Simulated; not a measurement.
# Tl2Ca4F2O6, r2SCAN: a self-consistent calculation at fixed positions

Program: an electronic-structure code (development build), plane waves with its own PAW datasets. The cell is a known structure type with other elements put in, then strained and with its atoms displaced. It was generated, and needn't be a real material.

## Input

Lengths are in Å, energies in eV and positions fractional. Keys for the starting density, mixing and convergence are left out.

```yaml
crystal:
  lattice:
    - [3.597349, 0.029232, -0.018787]
    - [-1.773359, 3.165028, -0.048726]
    - [-0.090127, -0.321957, 17.296523]
  atoms:
    - { symbol: Tl, position: [0.669497, 0.346222, 0.749174] }
    - { symbol: Tl, position: [0.368126, 0.67686, 0.249823] }
    - { symbol: Ca, position: [0.349279, 0.68424, 0.612145] }
    - { symbol: Ca, position: [0.646774, 0.310371, 0.109227] }
    - { symbol: Ca, position: [0.310818, 0.650813, 0.890433] }
    - { symbol: Ca, position: [0.68108, 0.307872, 0.389704] }
    - { symbol: F, position: [0.986983, 0.969813, 0.499731] }
    - { symbol: F, position: [0.96966, 0.984536, 0.000634] }
    - { symbol: O, position: [0.669917, 0.354775, 0.634301] }
    - { symbol: O, position: [0.316542, 0.64554, 0.13201] }
    - { symbol: O, position: [0.635369, 0.302997, 0.862368] }
    - { symbol: O, position: [0.336126, 0.63958, 0.359995] }
    - { symbol: O, position: [0.347139, 0.66702, 0.749535] }
    - { symbol: O, position: [0.694394, 0.35933, 0.244439] }
kpoints:
  mp_grid: { grid: [6, 6, 1], shift: [0.5, 0.0, 0.0] }
magnetization:
  spin_polarized: false
scf:
  occupations: { method: fermi_dirac }
  lower_state_search: "off"
hamiltonian:
  pseudopotentials: { kind: paw }
  xc: r2scan
basis:
  ecutwfc: 500
```

## Result

- Free energy: -35244.3220 eV per cell, -2517.4516 eV per atom (its zero depends on the PAW datasets)
- Energy extrapolated to zero smearing: -35244.3220 eV per cell
- Valence electrons: 116
- k-points at the start of the run: 18
- Spin: not polarised

Electrons near each atom are the smooth valence density's integral over a sphere (radii in Å: Tl 1.40, Ca 1.40, F 0.96, O 0.95). The spheres may overlap, only waves up to 11 Å⁻¹ are summed, and the values aren't ionic charges.

| Atom | Electrons |
|---|---|
| Tl 1 | 12.03 |
| Tl 2 | 12.05 |
| Ca 3 | 8.85 |
| Ca 4 | 8.85 |
| Ca 5 | 8.77 |
| Ca 6 | 8.74 |
| F 7 | 6.68 |
| F 8 | 6.68 |
| O 9 | 5.85 |
| O 10 | 5.82 |
| O 11 | 5.84 |
| O 12 | 5.87 |
| O 13 | 5.86 |
| O 14 | 5.85 |

Long-wave Fourier components of the smooth valence density, as its integral over the cell times exp(-iG·r), in electrons:

| h k l | d, Å | Re | Im |
|---|---|---|---|
| 0 0 1 | 17.287 | 0.43 | 0.06 |
| 0 0 2 | 8.643 | -18.1 | -0.83 |
| 0 0 3 | 5.762 | 0.32 | -0.30 |
| 0 0 4 | 4.322 | -5.89 | -0.25 |
| 0 0 5 | 3.457 | -0.29 | -0.56 |
| 0 1 0 | 3.178 | -22.1 | 0.99 |
| 1 0 0 | 3.152 | -23.0 | 2.24 |
| 0 1 -1 | 3.146 | -3.05 | -1.09 |
| 1 0 -1 | 3.115 | 2.24 | -0.77 |
| 1 -1 0 | 3.109 | -20.2 | 1.35 |
| 0 1 1 | 3.105 | 2.94 | -1.42 |
| 1 0 1 | 3.086 | -2.78 | -1.38 |
| 1 -1 1 | 3.065 | 5.14 | 0.57 |
| 1 -1 -1 | 3.055 | -5.50 | 0.48 |

This state isn't known to be the ground state.
